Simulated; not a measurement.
# Hg3AuLu4, PBE: a self-consistent calculation at fixed positions

Program: an electronic-structure code (development build), plane waves with its own PAW datasets. The cell is a crystal's, with a point defect. It was generated, and needn't be a real material.

## Input

Lengths are in Å, energies in eV and positions fractional. Keys for the starting density, mixing and convergence are left out.

```yaml
crystal:
  lattice:
    - [3.382139, 3.558059, -3.423298]
    - [-3.580903, 3.480143, 3.146618]
    - [3.582201, -0.237722, 3.385638]
  atoms:
    - { symbol: Hg, position: [0.041352, 0.032576, 0.998172] }
    - { symbol: Au, position: [0.504609, 0.469984, 0.956397] }
    - { symbol: Hg, position: [0.757869, 0.243185, 0.457531] }
    - { symbol: Hg, position: [0.221902, 0.74301, 0.463045] }
    - { symbol: Lu, position: [0.229717, 0.245792, 0.525575] }
    - { symbol: Lu, position: [0.815096, 0.691375, 0.560565] }
    - { symbol: Lu, position: [0.570775, 0.053917, 0.005183] }
    - { symbol: Lu, position: [0.00991, 0.516444, 0.032213] }
kpoints:
  mp_grid: { grid: [3, 3, 4], shift: [0.0, 0.5, 0.0] }
magnetization:
  spin_polarized: false
scf:
  occupations: { method: cold, width: 0.1899 }
  lower_state_search: "off"
hamiltonian:
  pseudopotentials: { kind: paw }
  xc: pbe
basis:
  ecutwfc: 420
```

## Result

- Free energy: -113518.0720 eV per cell, -14189.7590 eV per atom (its zero depends on the PAW datasets)
- Energy extrapolated to zero smearing: -113518.0706 eV per cell
- Valence electrons: 179
- k-points at the start of the run: 19
- Spin: not polarised

Electrons near each atom are the smooth valence density's integral over a sphere (radii in Å: Hg 1.40, Au 1.40, Lu 1.40). The spheres may overlap, only waves up to 11 Å⁻¹ are summed, and the values aren't ionic charges.

| Atom | Electrons |
|---|---|
| Hg 1 | 18.92 |
| Au 2 | 18.05 |
| Hg 3 | 19.06 |
| Hg 4 | 19.02 |
| Lu 5 | 23.07 |
| Lu 6 | 23.30 |
| Lu 7 | 23.13 |
| Lu 8 | 23.21 |

Long-wave Fourier components of the smooth valence density, as its integral over the cell times exp(-iG·r), in electrons:

| h k l | d, Å | Re | Im |
|---|---|---|---|
| 1 0 0 | 5.709 | 17.9 | 2.77 |
| 0 1 0 | 5.600 | -7.72 | -13.1 |
| 0 0 1 | 4.904 | 0.95 | 2.58 |
| 1 -1 0 | 4.778 | -7.05 | -16.3 |
| 0 1 -1 | 3.911 | 9.93 | -5.08 |
| 1 0 -1 | 3.803 | -7.49 | 10.6 |
| 1 0 1 | 3.642 | -13.2 | 1.70 |
| 1 -1 1 | 3.527 | -8.77 | 31.6 |
| 1 1 0 | 3.506 | -15.4 | 13.0 |
| 0 1 1 | 3.501 | 3.32 | -10.1 |
| 1 -1 -1 | 3.326 | -19.2 | -13.8 |
| 1 1 -1 | 2.992 | 1.07 | 18.5 |
| 2 -1 0 | 2.922 | 12.1 | -20.1 |
| 1 -2 0 | 2.878 | -17.3 | 14.7 |

This state isn't known to be the ground state.
